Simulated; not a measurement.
# Os2F4, LDA: a self-consistent calculation at fixed positions

Program: an electronic-structure code (development build), plane waves with its own PAW datasets. The cell is a known structure type with other elements put in, at an estimated volume. It was generated, and needn't be a real material.

## Input

Lengths are in Å, energies in eV and positions fractional. Keys for the starting density, mixing and convergence are left out.

```yaml
crystal:
  lattice:
    - [4.63166945, 0.0, 0.0]
    - [0.0, 4.63166945, 0.0]
    - [0.0, 0.0, 3.08571132]
  atoms:
    - { symbol: Os, position: [0.0, 0.0, 0.0], spin: 2, spin_axis: [-0.65468, -0.30878, -0.68996] }
    - { symbol: Os, position: [0.5, 0.5, 0.5], spin: 2, spin_axis: [0.14229, 0.98981, 0.00503] }
    - { symbol: F, position: [0.303, 0.303, 0.0] }
    - { symbol: F, position: [0.197, 0.803, 0.5] }
    - { symbol: F, position: [0.697, 0.697, 0.0] }
    - { symbol: F, position: [0.803, 0.197, 0.5] }
kpoints:
  mp_grid: { grid: [4, 4, 6], shift: [0.5, 0.5, 0.0] }
magnetization:
  noncollinear: true
  spin_orbit: false
scf:
  occupations: { method: fermi_dirac, width: 0.0323 }
hamiltonian:
  pseudopotentials: { kind: paw }
  xc: lda
basis:
  ecutwfc: 420
```

## Result

- Free energy: -25401.3917 eV per cell, -4233.5653 eV per atom (its zero depends on the PAW datasets)
- Energy extrapolated to zero smearing: -25401.3911 eV per cell
- Valence electrons: 60
- k-points at the start of the run: 12
- Spin: spinor wavefunctions, with every site's spin moment under 0.01 μB

Electrons near each atom are the smooth valence density's integral over a sphere (radii in Å: Os 1.40, F 0.96). The spheres may overlap, only waves up to 11 Å⁻¹ are summed, and the values aren't ionic charges.

| Atom | Electrons |
|---|---|
| Os 1 | 15.44 |
| Os 2 | 15.44 |
| F 3 | 6.83 |
| F 4 | 6.83 |
| F 5 | 6.83 |
| F 6 | 6.83 |

Long-wave Fourier components of the smooth valence density, as its integral over the cell times exp(-iG·r), in electrons:

| h k l | d, Å | Re | Im |
|---|---|---|---|
| 1 1 0 | 3.275 | 22.1 | 0.00 |
| 1 -1 0 | 3.275 | 22.1 | 0.00 |
| 0 1 1 | 2.568 | 9.07 | 0.00 |
| 0 1 -1 | 2.568 | 9.07 | 0.00 |
| 1 0 1 | 2.568 | 9.07 | 0.00 |
| 1 0 -1 | 2.568 | 9.07 | 0.00 |
| 0 2 0 | 2.316 | -0.80 | 0.00 |
| 2 0 0 | 2.316 | -0.80 | 0.00 |
| 1 1 1 | 2.246 | -15.6 | 0.00 |
| 1 1 -1 | 2.246 | -15.6 | 0.00 |
| 1 -1 1 | 2.246 | 15.6 | 0.00 |
| 1 -1 -1 | 2.246 | 15.6 | 0.00 |
| 1 2 0 | 2.071 | 9.48 | 0.00 |
| 1 -2 0 | 2.071 | -9.48 | 0.00 |

This state isn't known to be the ground state.
